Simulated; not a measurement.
# F6GaYCs2, PBEsol with spin-orbit coupling: a self-consistent calculation at fixed positions

Program: an electronic-structure code (development build), plane waves with its own PAW datasets. The cell is a known structure type with other elements put in, at an estimated volume. It was generated, and needn't be a real material.

## Input

Lengths are in Å, energies in eV and positions fractional. Keys for the starting density, mixing and convergence are left out.

```yaml
crystal:
  lattice:
    - [0.0, 4.605902, 4.605902]
    - [4.605902, 0.0, 4.605902]
    - [4.605902, 4.605902, 0.0]
  atoms:
    - { symbol: F, position: [0.775, 0.225, 0.225] }
    - { symbol: F, position: [0.225, 0.775, 0.225] }
    - { symbol: F, position: [0.225, 0.775, 0.775] }
    - { symbol: F, position: [0.775, 0.225, 0.775] }
    - { symbol: F, position: [0.225, 0.225, 0.775] }
    - { symbol: F, position: [0.775, 0.775, 0.225] }
    - { symbol: Ga, position: [0.5, 0.5, 0.5] }
    - { symbol: "Y", position: [0.0, 0.0, 0.0] }
    - { symbol: Cs, position: [0.25, 0.25, 0.25] }
    - { symbol: Cs, position: [0.75, 0.75, 0.75] }
kpoints:
  mp_grid: { grid: [4, 4, 4], shift: [0.0, 0.0, 0.0] }
magnetization:
  noncollinear: true
  spin_orbit: true
scf:
  occupations: { method: gaussian, width: 0.0517 }
hamiltonian:
  pseudopotentials: { kind: paw_fr }
  xc: pbesol
basis:
  ecutwfc: 420
```

## Result

- Free energy: -23535.0268 eV per cell, -2353.5027 eV per atom (its zero depends on the PAW datasets)
- Energy extrapolated to zero smearing: -23535.0268 eV per cell
- Valence electrons: 84
- k-points at the start of the run: 8
- Spin: spinor wavefunctions, with every site's spin moment under 0.01 μB

Electrons near each atom are the smooth valence density's integral over a sphere (radii in Å: F 0.96, Ga 1.40, Y 1.40, Cs 1.40). The spheres may overlap, only waves up to 11 Å⁻¹ are summed, and the values aren't ionic charges.

| Atom | Electrons |
|---|---|
| F 1 | 6.71 |
| F 2 | 6.71 |
| F 3 | 6.71 |
| F 4 | 6.71 |
| F 5 | 6.71 |
| F 6 | 6.71 |
| Ga 7 | 11.55 |
| Y 8 | 9.52 |
| Cs 9 | 6.65 |
| Cs 10 | 6.65 |

Long-wave Fourier components of the smooth valence density, as its integral over the cell times exp(-iG·r), in electrons:

| h k l | d, Å | Re | Im |
|---|---|---|---|
| 0 0 1 | 5.318 | 3.18 | 0.00 |
| 0 1 0 | 5.318 | 3.18 | 0.00 |
| 1 0 0 | 5.318 | 3.18 | 0.00 |
| 1 1 1 | 5.318 | 3.18 | 0.00 |
| 0 1 1 | 4.606 | 21.0 | 0.00 |
| 1 0 1 | 4.606 | 21.0 | 0.00 |
| 1 1 0 | 4.606 | 21.0 | 0.00 |
| 1 2 1 | 3.257 | 11.8 | 0.00 |
| 2 1 1 | 3.257 | 11.8 | 0.00 |
| 0 1 -1 | 3.257 | 11.8 | 0.00 |
| 1 0 -1 | 3.257 | 11.8 | 0.00 |
| 1 1 2 | 3.257 | 11.8 | 0.00 |
| 1 -1 0 | 3.257 | 11.8 | 0.00 |
| 0 1 2 | 2.777 | -5.31 | 0.00 |

This state isn't known to be the ground state.
